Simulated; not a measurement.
# NiZn17O18, r2SCAN +U: a self-consistent calculation at fixed positions

Program: an electronic-structure code (development build), plane waves with its own PAW datasets. The cell is a crystal's, with a point defect. It was generated, and needn't be a real material.

## Input

Lengths are in Å, energies in eV and positions fractional. Keys for the starting density, mixing and convergence are left out.

```yaml
crystal:
  lattice:
    - [9.71735084, 0.0, 0.0]
    - [-4.85867542, 8.41547269, 0.0]
    - [0.0, 0.0, 5.23117387]
  atoms:
    - { symbol: Ni, position: [0.111111111, 0.888888889, 0.0], spin: 2.0 }
    - { symbol: Zn, position: [0.111111111, 0.222222222, 0.0] }
    - { symbol: Zn, position: [0.111111111, 0.555555556, 0.0] }
    - { symbol: Zn, position: [0.444444444, 0.888888889, 0.0] }
    - { symbol: Zn, position: [0.444444444, 0.222222222, 0.0] }
    - { symbol: Zn, position: [0.444444444, 0.555555556, 0.0] }
    - { symbol: Zn, position: [0.777777778, 0.888888889, 0.0] }
    - { symbol: Zn, position: [0.777777778, 0.222222222, 0.0] }
    - { symbol: Zn, position: [0.777777778, 0.555555556, 0.0] }
    - { symbol: Zn, position: [0.222222222, 0.777777778, 0.5] }
    - { symbol: Zn, position: [0.222222222, 0.111111111, 0.5] }
    - { symbol: Zn, position: [0.222222222, 0.444444444, 0.5] }
    - { symbol: Zn, position: [0.555555556, 0.777777778, 0.5] }
    - { symbol: Zn, position: [0.555555556, 0.111111111, 0.5] }
    - { symbol: Zn, position: [0.555555556, 0.444444444, 0.5] }
    - { symbol: Zn, position: [0.888888889, 0.777777778, 0.5] }
    - { symbol: Zn, position: [0.888888889, 0.111111111, 0.5] }
    - { symbol: Zn, position: [0.888888889, 0.444444444, 0.5] }
    - { symbol: O, position: [0.111111111, 0.888888889, 0.404456901] }
    - { symbol: O, position: [0.111111111, 0.222222222, 0.379] }
    - { symbol: O, position: [0.111111111, 0.555555556, 0.379] }
    - { symbol: O, position: [0.444444444, 0.888888889, 0.379] }
    - { symbol: O, position: [0.444444444, 0.222222222, 0.379] }
    - { symbol: O, position: [0.444444444, 0.555555556, 0.379] }
    - { symbol: O, position: [0.777777778, 0.888888889, 0.379] }
    - { symbol: O, position: [0.777777778, 0.222222222, 0.379] }
    - { symbol: O, position: [0.777777778, 0.555555556, 0.379] }
    - { symbol: O, position: [0.229716749, 0.770283251, 0.87083846] }
    - { symbol: O, position: [0.229716749, 0.126100166, 0.87083846] }
    - { symbol: O, position: [0.222222222, 0.444444444, 0.879] }
    - { symbol: O, position: [0.555555556, 0.777777778, 0.879] }
    - { symbol: O, position: [0.555555556, 0.111111111, 0.879] }
    - { symbol: O, position: [0.555555556, 0.444444444, 0.879] }
    - { symbol: O, position: [0.873899834, 0.770283251, 0.87083846] }
    - { symbol: O, position: [0.888888889, 0.111111111, 0.879] }
    - { symbol: O, position: [0.888888889, 0.444444444, 0.879] }
kpoints:
  mp_grid: { grid: [2, 2, 4], shift: [0.0, 0.0, 0.0] }
magnetization:
  spin_polarized: true
scf:
  occupations: { method: fermi_dirac }
hamiltonian:
  pseudopotentials: { kind: paw }
  xc: r2scan
  hubbard:
    projectors: all-electron-ortho-atomic
    sites: [{ species: Ni, l: d, u_eff: 2.47 }]
basis:
  ecutwfc: 500
```

## Result

- Free energy: -72625.7686 eV per cell, -2017.3825 eV per atom (its zero depends on the PAW datasets)
- Energy extrapolated to zero smearing: -72625.7681 eV per cell
- Valence electrons: 330
- k-points at the start of the run: 12 (the crystal's symmetry wasn't imposed)
- Spin: collinear

Electrons near each atom are the smooth valence density's integral over a sphere (radii in Å: Ni 1.38, Zn 1.40, O 0.95). The spheres may overlap, only waves up to 11 Å⁻¹ are summed, and the values aren't ionic charges. The spin moments are the program's own, from other spheres that don't overlap.

| Atom | Electrons | Spin moment, μB |
|---|---|---|
| Ni 1 | 17.12 | 1.72 |
| Zn 2 | 11.89 | 0.00 |
| Zn 3 | 11.89 | 0.00 |
| Zn 4 | 11.89 | 0.00 |
| Zn 5 | 11.89 | 0.00 |
| Zn 6 | 11.82 | 0.00 |
| Zn 7 | 11.89 | 0.00 |
| Zn 8 | 11.82 | 0.00 |
| Zn 9 | 11.89 | 0.00 |
| Zn 10 | 11.94 | 0.00 |
| Zn 11 | 11.94 | 0.00 |
| Zn 12 | 11.82 | 0.00 |
| Zn 13 | 11.82 | 0.00 |
| Zn 14 | 11.83 | 0.00 |
| Zn 15 | 11.82 | 0.00 |
| Zn 16 | 11.94 | 0.00 |
| Zn 17 | 11.83 | 0.00 |
| Zn 18 | 11.82 | 0.00 |
| O 19 | 5.75 | 0.04 |
| O 20 | 5.76 | 0.00 |
| O 21 | 5.76 | 0.00 |
| O 22 | 5.76 | 0.00 |
| O 23 | 5.76 | 0.00 |
| O 24 | 5.76 | 0.00 |
| O 25 | 5.76 | 0.00 |
| O 26 | 5.76 | 0.00 |
| O 27 | 5.76 | 0.00 |
| O 28 | 5.75 | 0.04 |
| O 29 | 5.76 | 0.02 |
| O 30 | 5.76 | 0.00 |
| O 31 | 5.76 | 0.00 |
| O 32 | 5.76 | 0.00 |
| O 33 | 5.76 | 0.00 |
| O 34 | 5.75 | 0.04 |
| O 35 | 5.76 | 0.00 |
| O 36 | 5.76 | 0.00 |

Eigenvalues of the Hubbard occupation matrices (spin up; spin down):

- Ni 1 3d: 1.00 1.00 1.00 1.00 1.00; 0.11 0.11 0.99 1.00 1.00

Long-wave Fourier components of the smooth valence density, as its integral over the cell times exp(-iG·r), in electrons:

| h k l | d, Å | Re | Im |
|---|---|---|---|
| 0 1 0 | 8.415 | 3.52 | 3.42 |
| 1 0 0 | 8.415 | 3.53 | -3.42 |
| 1 -1 0 | 8.415 | 1.19 | -4.76 |
| 0 0 1 | 5.231 | 4.46 | 1.30 |
| 1 1 0 | 4.859 | 4.25 | 0.02 |
| 1 -2 0 | 4.859 | -2.14 | -3.67 |
| 2 -1 0 | 4.859 | -2.13 | -3.69 |
| 0 1 1 | 4.443 | 2.51 | 2.83 |
| 0 1 -1 | 4.443 | 3.44 | 2.62 |
| 1 0 1 | 4.443 | 3.47 | -2.61 |
| 1 0 -1 | 4.443 | 2.51 | -2.82 |
| 1 -1 1 | 4.443 | 1.18 | -3.59 |
| 1 -1 -1 | 4.443 | 0.53 | -4.31 |
| 0 2 0 | 4.208 | -0.36 | 4.30 |

This state isn't known to be the ground state.
